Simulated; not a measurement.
# Zn6Ag3Au3, r2SCAN: a self-consistent calculation at fixed positions

Program: an electronic-structure code (development build), plane waves with its own PAW datasets. The cell is a slab in vacuum. It was generated, and needn't be a real material.

## Input

Lengths are in Å, energies in eV and positions fractional. Keys for the starting density, mixing and convergence are left out.

```yaml
crystal:
  lattice:
    - [4.542521, 0.0, 0.0]
    - [-2.281758, -4.019197, 0.0]
    - [0.0, 0.0, 23.992348]
  atoms:
    - { symbol: Zn, position: [0.432189, 0.624953, 0.050824] }
    - { symbol: Zn, position: [0.646642, 0.196525, 0.21929] }
    - { symbol: Zn, position: [0.049545, 0.98504, 0.366427] }
    - { symbol: Zn, position: [0.129963, 0.944763, 0.148245] }
    - { symbol: Zn, position: [0.440701, 0.595374, 0.284411] }
    - { symbol: Zn, position: [0.698273, 0.235961, 0.424421] }
    - { symbol: Ag, position: [0.048347, 0.977649, 0.013856] }
    - { symbol: Ag, position: [0.428624, 0.704026, 0.168391] }
    - { symbol: Ag, position: [0.743877, 0.203872, 0.335051] }
    - { symbol: Au, position: [0.750093, 0.257329, 0.083764] }
    - { symbol: Au, position: [0.026427, 0.970763, 0.239654] }
    - { symbol: Au, position: [0.446666, 0.689857, 0.394279] }
kpoints:
  mp_grid: { grid: [5, 5, 1], shift: [0.5, 0.5, 0.0] }
magnetization:
  spin_polarized: false
scf:
  occupations: { method: fermi_dirac }
  lower_state_search: "off"
hamiltonian:
  pseudopotentials: { kind: paw }
  xc: r2scan
basis:
  ecutwfc: 500
```

## Result

- Free energy: -82251.1015 eV per cell, -6854.2585 eV per atom (its zero depends on the PAW datasets)
- Energy extrapolated to zero smearing: -82251.0531 eV per cell
- Valence electrons: 186
- k-points at the start of the run: 13
- Spin: not polarised

Electrons near each atom are the smooth valence density's integral over a sphere (radii in Å: Zn 1.40, Ag 1.40, Au 1.40). The spheres may overlap, only waves up to 11 Å⁻¹ are summed, and the values aren't ionic charges.

| Atom | Electrons |
|---|---|
| Zn 1 | 11.09 |
| Zn 2 | 11.47 |
| Zn 3 | 11.48 |
| Zn 4 | 11.67 |
| Zn 5 | 11.21 |
| Zn 6 | 11.53 |
| Ag 7 | 17.95 |
| Ag 8 | 18.29 |
| Ag 9 | 18.51 |
| Au 10 | 17.78 |
| Au 11 | 18.11 |
| Au 12 | 18.04 |

Long-wave Fourier components of the smooth valence density, as its integral over the cell times exp(-iG·r), in electrons:

| h k l | d, Å | Re | Im |
|---|---|---|---|
| 0 0 1 | 23.992 | 20.7 | -125 |
| 0 0 2 | 11.996 | -14.8 | 0.13 |
| 0 0 3 | 7.997 | 24.9 | -33.5 |
| 0 0 4 | 5.998 | -13.3 | -4.57 |
| 0 0 5 | 4.798 | 33.7 | -7.59 |
| 0 1 0 | 4.019 | 30.9 | 1.51 |
| 0 0 6 | 3.999 | -2.94 | -34.3 |
| 0 1 1 | 3.964 | 10.4 | -12.8 |
| 0 1 -1 | 3.964 | 7.56 | 26.6 |
| 1 -1 0 | 3.959 | -0.63 | 19.8 |
| 1 0 0 | 3.950 | -10.0 | 10.5 |
| 1 -1 1 | 3.906 | 28.0 | -3.63 |
| 1 -1 -1 | 3.906 | -3.28 | -11.5 |
| 1 0 1 | 3.898 | 20.1 | 0.68 |

This state isn't known to be the ground state.
